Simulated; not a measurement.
# Fe4Se2, a composed functional: a self-consistent calculation at fixed positions

Program: an electronic-structure code (development build), plane waves with its own PAW datasets. The cell is a known structure type with other elements put in, at an estimated volume. It was generated, and needn't be a real material.

## Input

Lengths are in Å, energies in eV and positions fractional. Keys for the starting density, mixing and convergence are left out.

```yaml
crystal:
  lattice:
    - [0.0, 3.717827, 3.717827]
    - [3.717827, 0.0, 3.717827]
    - [3.717827, 3.717827, 0.0]
  atoms:
    - { symbol: Fe, position: [0.625, 0.625, 0.625] }
    - { symbol: Fe, position: [0.125, 0.625, 0.625] }
    - { symbol: Fe, position: [0.625, 0.625, 0.125] }
    - { symbol: Fe, position: [0.625, 0.125, 0.625] }
    - { symbol: Se, position: [0.0, 0.0, 0.0] }
    - { symbol: Se, position: [0.25, 0.25, 0.25] }
kpoints:
  mp_grid: { grid: [4, 4, 4], shift: [0.0, 0.0, 0.0] }
magnetization:
  spin_polarized: false
scf:
  occupations: { method: methfessel_paxton, width: 0.252 }
  lower_state_search: "off"
hamiltonian:
  pseudopotentials: { kind: paw }
  xc:
    exchange: { pbe: { weight: 1.0, kappa: 1.192, mu: 0.1759 } }
    correlation: lyp
basis:
  ecutwfc: 420
```

## Result

- Free energy: -28758.6356 eV per cell, -4793.1059 eV per atom (its zero depends on the PAW datasets)
- Energy extrapolated to zero smearing: -28758.6104 eV per cell
- Valence electrons: 96
- k-points at the start of the run: 8
- Spin: not polarised

Electrons near each atom are the smooth valence density's integral over a sphere (radii in Å: Fe 1.40, Se 1.40). The spheres may overlap, only waves up to 11 Å⁻¹ are summed, and the values aren't ionic charges.

| Atom | Electrons |
|---|---|
| Fe 1 | 15.36 |
| Fe 2 | 15.36 |
| Fe 3 | 15.36 |
| Fe 4 | 15.36 |
| Se 5 | 14.69 |
| Se 6 | 14.69 |

Long-wave Fourier components of the smooth valence density, as its integral over the cell times exp(-iG·r), in electrons:

| h k l | d, Å | Re | Im |
|---|---|---|---|
| 0 0 1 | 4.293 | -5.99 | 5.99 |
| 0 1 0 | 4.293 | -5.99 | 5.99 |
| 1 0 0 | 4.293 | -5.99 | 5.99 |
| 1 1 1 | 4.293 | -5.99 | -5.99 |
| 0 1 -1 | 2.629 | 19.8 | 0.00 |
| 1 0 -1 | 2.629 | 19.8 | 0.00 |
| 1 1 2 | 2.629 | 19.8 | 0.00 |
| 1 2 1 | 2.629 | 19.8 | 0.00 |
| 1 -1 0 | 2.629 | 19.8 | 0.00 |
| 2 1 1 | 2.629 | 19.8 | 0.00 |
| 0 1 2 | 2.242 | 21.8 | 21.8 |
| 0 2 1 | 2.242 | 21.8 | 21.8 |
| 1 0 2 | 2.242 | 21.8 | 21.8 |
| 1 1 -1 | 2.242 | 21.8 | -21.8 |

This state isn't known to be the ground state.
